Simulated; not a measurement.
# Nb2H4, r2SCAN +U: a self-consistent calculation at fixed positions

Program: an electronic-structure code (development build), plane waves with its own PAW datasets. The cell is strained, with displaced atoms. It was generated, and needn't be a real material.

## Input

Lengths are in Å, energies in eV and positions fractional. Keys for the starting density, mixing and convergence are left out.

```yaml
crystal:
  lattice:
    - [-2.297799, 4.561711, 2.278211]
    - [2.283942, -0.003107, 2.270569]
    - [2.272866, 2.264405, 0.007969]
  atoms:
    - { symbol: Nb, position: [0.996897, 0.006878, 0.007307] }
    - { symbol: Nb, position: [0.49832, 0.507357, 0.002169] }
    - { symbol: H, position: [0.106867, 0.367375, 0.31415] }
    - { symbol: H, position: [0.61686, 0.861797, 0.278118] }
    - { symbol: H, position: [0.388651, 0.117755, 0.742629] }
    - { symbol: H, position: [0.865197, 0.621578, 0.766914] }
kpoints:
  mp_grid: { grid: [4, 7, 7], shift: [0.0, 0.5, 0.5] }
magnetization:
  spin_polarized: false
scf:
  occupations: { method: fermi_dirac }
  lower_state_search: "off"
hamiltonian:
  pseudopotentials: { kind: paw }
  xc: r2scan
  hubbard:
    projectors: all-electron-ortho-atomic
    sites: [{ species: Nb, l: d, u_eff: 1.59 }]
basis:
  ecutwfc: 500
```

## Result

- Free energy: -9188.6501 eV per cell, -1531.4417 eV per atom (its zero depends on the PAW datasets)
- Energy extrapolated to zero smearing: -9188.6137 eV per cell
- Valence electrons: 30
- k-points at the start of the run: 99
- Spin: not polarised

Electrons near each atom are the smooth valence density's integral over a sphere (radii in Å: Nb 1.40, H 0.66). The spheres may overlap, only waves up to 11 Å⁻¹ are summed, and the values aren't ionic charges.

| Atom | Electrons |
|---|---|
| Nb 1 | 11.49 |
| Nb 2 | 11.52 |
| H 3 | 0.78 |
| H 4 | 0.77 |
| H 5 | 0.77 |
| H 6 | 0.77 |

Eigenvalues of the Hubbard occupation matrices (for one spin):

- Nb 1 4d: 0.39 0.40 0.42 0.48 0.50
- Nb 2 4d: 0.40 0.40 0.42 0.48 0.50

Long-wave Fourier components of the smooth valence density, as its integral over the cell times exp(-iG·r), in electrons:

| h k l | d, Å | Re | Im |
|---|---|---|---|
| 1 0 0 | 5.273 | -0.06 | 0.23 |
| 0 1 1 | 2.746 | 0.04 | 0.00 |
| 0 1 0 | 2.737 | -0.01 | 0.06 |
| 1 0 1 | 2.732 | -0.06 | -0.04 |
| 2 0 0 | 2.636 | 11.8 | 0.34 |
| 1 -1 0 | 2.630 | 11.4 | 0.70 |
| 1 1 1 | 2.626 | 11.6 | -0.69 |
| 0 0 1 | 2.613 | 11.0 | -0.26 |
| 1 -1 -1 | 2.282 | 7.26 | 0.53 |
| 2 0 1 | 2.273 | 7.18 | 0.20 |
| 1 1 0 | 2.268 | 7.16 | -0.47 |
| 2 -1 0 | 2.096 | 0.06 | 0.23 |
| 2 1 1 | 2.088 | 0.09 | -0.04 |
| 1 0 -1 | 2.082 | -0.05 | 0.34 |

This state isn't known to be the ground state.
